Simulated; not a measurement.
# Se8Sr4Ge2, r2SCAN: a self-consistent calculation at fixed positions

Program: an electronic-structure code (development build), plane waves with its own PAW datasets. The cell matches entry 1536638 of the Crystallography Open Database, at 0.986 times its volume per atom.

## Input

Lengths are in Å, energies in eV and positions fractional. Keys for the starting density, mixing and convergence are left out.

```yaml
crystal:
  lattice:
    - [-10.236543, 0.0, 0.0]
    - [0.0, -5.247174, 3.688401]
    - [0.0, 5.247174, 3.688401]
  atoms:
    - { symbol: Se, position: [0.4381, 0.1397, 0.5761] }
    - { symbol: Se, position: [0.5619, 0.5761, 0.1397] }
    - { symbol: Se, position: [0.0619, 0.1397, 0.5761] }
    - { symbol: Se, position: [0.9381, 0.5761, 0.1397] }
    - { symbol: Sr, position: [0.75, 0.3625, 0.7417] }
    - { symbol: Sr, position: [0.25, 0.7417, 0.3625] }
    - { symbol: Se, position: [0.75, 0.8363, 0.6957] }
    - { symbol: Se, position: [0.25, 0.6957, 0.8363] }
    - { symbol: Ge, position: [0.75, 0.7632, 0.3122] }
    - { symbol: Ge, position: [0.25, 0.3122, 0.7632] }
    - { symbol: Se, position: [0.75, 0.1121, 0.2645] }
    - { symbol: Se, position: [0.25, 0.2645, 0.1121] }
    - { symbol: Sr, position: [0.0, 0.0, 0.0] }
    - { symbol: Sr, position: [0.5, 0.0, 0.0] }
kpoints:
  mp_grid: { grid: [2, 3, 3], shift: [0.5, 0.0, 0.0] }
magnetization:
  spin_polarized: false
scf:
  occupations: { method: fermi_dirac, width: 0.0268 }
  lower_state_search: "off"
hamiltonian:
  pseudopotentials: { kind: paw }
  xc: r2scan
basis:
  ecutwfc: 500
```

## Result

- Free energy: -66672.3588 eV per cell, -4762.3113 eV per atom (its zero depends on the PAW datasets)
- Energy extrapolated to zero smearing: -66672.3588 eV per cell
- Valence electrons: 196
- k-points at the start of the run: 4
- Spin: not polarised

Electrons near each atom are the smooth valence density's integral over a sphere (radii in Å: Se 1.40, Sr 1.40, Ge 1.40). The spheres may overlap, only waves up to 11 Å⁻¹ are summed, and the values aren't ionic charges.

| Atom | Electrons |
|---|---|
| Se 1 | 15.10 |
| Se 2 | 15.10 |
| Se 3 | 15.10 |
| Se 4 | 15.10 |
| Sr 5 | 8.00 |
| Sr 6 | 8.00 |
| Se 7 | 15.15 |
| Se 8 | 15.15 |
| Ge 9 | 13.20 |
| Ge 10 | 13.20 |
| Se 11 | 15.22 |
| Se 12 | 15.22 |
| Sr 13 | 8.01 |
| Sr 14 | 8.01 |

Long-wave Fourier components of the smooth valence density, as its integral over the cell times exp(-iG·r), in electrons:

| h k l | d, Å | Re | Im |
|---|---|---|---|
| 0 0 1 | 6.035 | 11.6 | -3.96 |
| 0 1 0 | 6.035 | 11.6 | -3.96 |
| 0 1 -1 | 5.247 | -36.5 | 0.00 |
| 1 0 1 | 5.199 | 27.0 | -8.83 |
| 1 0 -1 | 5.199 | -27.0 | -8.83 |
| 1 1 0 | 5.199 | -27.0 | 8.83 |
| 1 -1 0 | 5.199 | 27.0 | 8.83 |
| 2 0 0 | 5.118 | -39.7 | 0.00 |
| 1 1 -1 | 4.670 | 4.35 | 0.00 |
| 1 -1 1 | 4.670 | -4.35 | 0.00 |
| 2 0 1 | 3.904 | 4.04 | -9.70 |
| 2 0 -1 | 3.904 | 4.04 | 9.70 |
| 2 1 0 | 3.904 | 4.04 | -9.70 |
| 2 -1 0 | 3.904 | 4.04 | 9.70 |

This state isn't known to be the ground state.
